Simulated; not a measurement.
# O4Br2Cd2Bi2, a composed functional: a self-consistent calculation at fixed positions

Program: an electronic-structure code (development build), plane waves with its own PAW datasets. The cell is a known structure type with other elements put in, then strained and with its atoms displaced. It was generated, and needn't be a real material.

## Input

Lengths are in Å, energies in eV and positions fractional. Keys for the starting density, mixing and convergence are left out.

```yaml
crystal:
  lattice:
    - [7.575427, 0.065404, -0.048797]
    - [0.035682, 4.158742, 0.009554]
    - [-1.247267, 0.003263, 6.023752]
  atoms:
    - { symbol: O, position: [0.866523, 0.239504, 0.515604] }
    - { symbol: O, position: [0.132839, 0.777758, 0.471843] }
    - { symbol: O, position: [0.39707, 0.262958, 0.532906] }
    - { symbol: O, position: [0.618481, 0.777546, 0.431078] }
    - { symbol: Br, position: [0.83845, 0.791808, 0.048847] }
    - { symbol: Br, position: [0.16101, 0.256638, 0.959047] }
    - { symbol: Cd, position: [0.900273, 0.750553, 0.678123] }
    - { symbol: Cd, position: [0.096022, 0.259177, 0.340242] }
    - { symbol: Bi, position: [0.580255, 0.278248, 0.318328] }
    - { symbol: Bi, position: [0.392485, 0.758604, 0.6562] }
kpoints:
  mp_grid: { grid: [3, 4, 3], shift: [0.0, 0.0, 0.0] }
magnetization:
  spin_polarized: false
scf:
  occupations: { method: gaussian, width: 0.0108 }
  lower_state_search: "off"
hamiltonian:
  pseudopotentials: { kind: paw }
  xc:
    exchange: { pbe: { weight: 1.0, kappa: 0.535, mu: 0.1967 } }
    correlation: pbe
basis:
  ecutwfc: 420
```

## Result

- Free energy: -48939.1665 eV per cell, -4893.9167 eV per atom (its zero depends on the PAW datasets)
- Energy extrapolated to zero smearing: -48939.1665 eV per cell
- Valence electrons: 108
- k-points at the start of the run: 19
- Spin: not polarised

Electrons near each atom are the smooth valence density's integral over a sphere (radii in Å: O 0.95, Br 1.40, Cd 1.40, Bi 1.40). The spheres may overlap, only waves up to 11 Å⁻¹ are summed, and the values aren't ionic charges.

| Atom | Electrons |
|---|---|
| O 1 | 5.59 |
| O 2 | 5.66 |
| O 3 | 5.73 |
| O 4 | 5.66 |
| Br 5 | 6.17 |
| Br 6 | 6.14 |
| Cd 7 | 18.77 |
| Cd 8 | 18.84 |
| Bi 9 | 12.87 |
| Bi 10 | 12.85 |

Long-wave Fourier components of the smooth valence density, as its integral over the cell times exp(-iG·r), in electrons:

| h k l | d, Å | Re | Im |
|---|---|---|---|
| 1 0 0 | 7.407 | 13.9 | -0.96 |
| 0 0 1 | 6.016 | -40.2 | -1.90 |
| 1 0 -1 | 5.236 | 4.10 | -0.44 |
| 1 0 1 | 4.255 | -2.30 | 4.51 |
| 0 1 0 | 4.158 | 0.57 | -0.10 |
| 2 0 0 | 3.704 | 14.5 | 1.27 |
| 1 1 0 | 3.654 | -11.2 | 1.65 |
| 1 -1 0 | 3.599 | 13.7 | 0.02 |
| 2 0 -1 | 3.497 | 29.3 | 2.08 |
| 0 1 1 | 3.428 | -34.5 | 2.25 |
| 0 1 -1 | 3.413 | 34.5 | -1.23 |
| 1 1 -1 | 3.270 | 4.71 | 2.18 |
| 1 -1 -1 | 3.243 | -5.42 | 0.75 |
| 1 0 -2 | 3.015 | -8.33 | -3.99 |

This state isn't known to be the ground state.
